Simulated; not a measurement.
# Si4Er4, PBE: a self-consistent calculation at fixed positions

Program: an electronic-structure code (development build), plane waves with its own PAW datasets. The cell is a known structure type with other elements put in, then strained and with its atoms displaced. It was generated, and needn't be a real material.

## Input

Lengths are in Å, energies in eV and positions fractional. Keys for the starting density, mixing and convergence are left out.

```yaml
crystal:
  lattice:
    - [7.34434, 0.035144, 0.049845]
    - [0.019243, 4.057367, 0.010487]
    - [0.037791, 0.014522, 5.635401]
  atoms:
    - { symbol: Si, position: [0.072686, 0.281817, 0.653482] }
    - { symbol: Si, position: [0.470235, 0.79388, 0.1668] }
    - { symbol: Si, position: [0.539768, 0.285513, 0.883313] }
    - { symbol: Si, position: [0.955884, 0.721134, 0.376623] }
    - { symbol: Er, position: [0.173535, 0.237436, 0.10599] }
    - { symbol: Er, position: [0.260965, 0.784287, 0.646321] }
    - { symbol: Er, position: [0.676533, 0.199388, 0.353766] }
    - { symbol: Er, position: [0.812209, 0.748539, 0.888187] }
kpoints:
  mp_grid: { grid: [3, 5, 3], shift: [0.0, 0.5, 0.5] }
magnetization:
  spin_polarized: false
scf:
  occupations: { method: fermi_dirac }
  lower_state_search: "off"
hamiltonian:
  pseudopotentials: { kind: paw }
  xc: pbe
basis:
  ecutwfc: 420
```

## Result

- Free energy: -50890.2357 eV per cell, -6361.2795 eV per atom (its zero depends on the PAW datasets)
- Energy extrapolated to zero smearing: -50889.1987 eV per cell
- Valence electrons: 104
- k-points at the start of the run: 23
- Spin: not polarised

Electrons near each atom are the smooth valence density's integral over a sphere (radii in Å: Si 1.40, Er 1.40). The spheres may overlap, only waves up to 11 Å⁻¹ are summed, and the values aren't ionic charges.

| Atom | Electrons |
|---|---|
| Si 1 | 3.67 |
| Si 2 | 3.45 |
| Si 3 | 3.34 |
| Si 4 | 3.42 |
| Er 5 | 20.12 |
| Er 6 | 20.31 |
| Er 7 | 20.16 |
| Er 8 | 20.09 |

Long-wave Fourier components of the smooth valence density, as its integral over the cell times exp(-iG·r), in electrons:

| h k l | d, Å | Re | Im |
|---|---|---|---|
| 1 0 0 | 7.344 | 6.37 | -1.68 |
| 0 0 1 | 5.635 | 6.31 | 0.32 |
| 1 0 1 | 4.500 | 18.6 | 6.97 |
| 1 0 -1 | 4.442 | 4.59 | -3.65 |
| 0 1 0 | 4.057 | 9.51 | 0.51 |
| 2 0 0 | 3.672 | -41.4 | -13.5 |
| 1 1 0 | 3.566 | -2.95 | 4.27 |
| 1 -1 0 | 3.537 | -2.40 | -4.89 |
| 0 1 1 | 3.300 | -42.5 | -3.92 |
| 0 1 -1 | 3.285 | 34.9 | 1.54 |
| 2 0 1 | 3.095 | -23.5 | -2.27 |
| 2 0 -1 | 3.058 | 23.0 | 10.7 |
| 1 1 1 | 3.028 | -30.9 | -3.68 |
| 1 -1 1 | 2.999 | 44.8 | 3.61 |

This state isn't known to be the ground state.
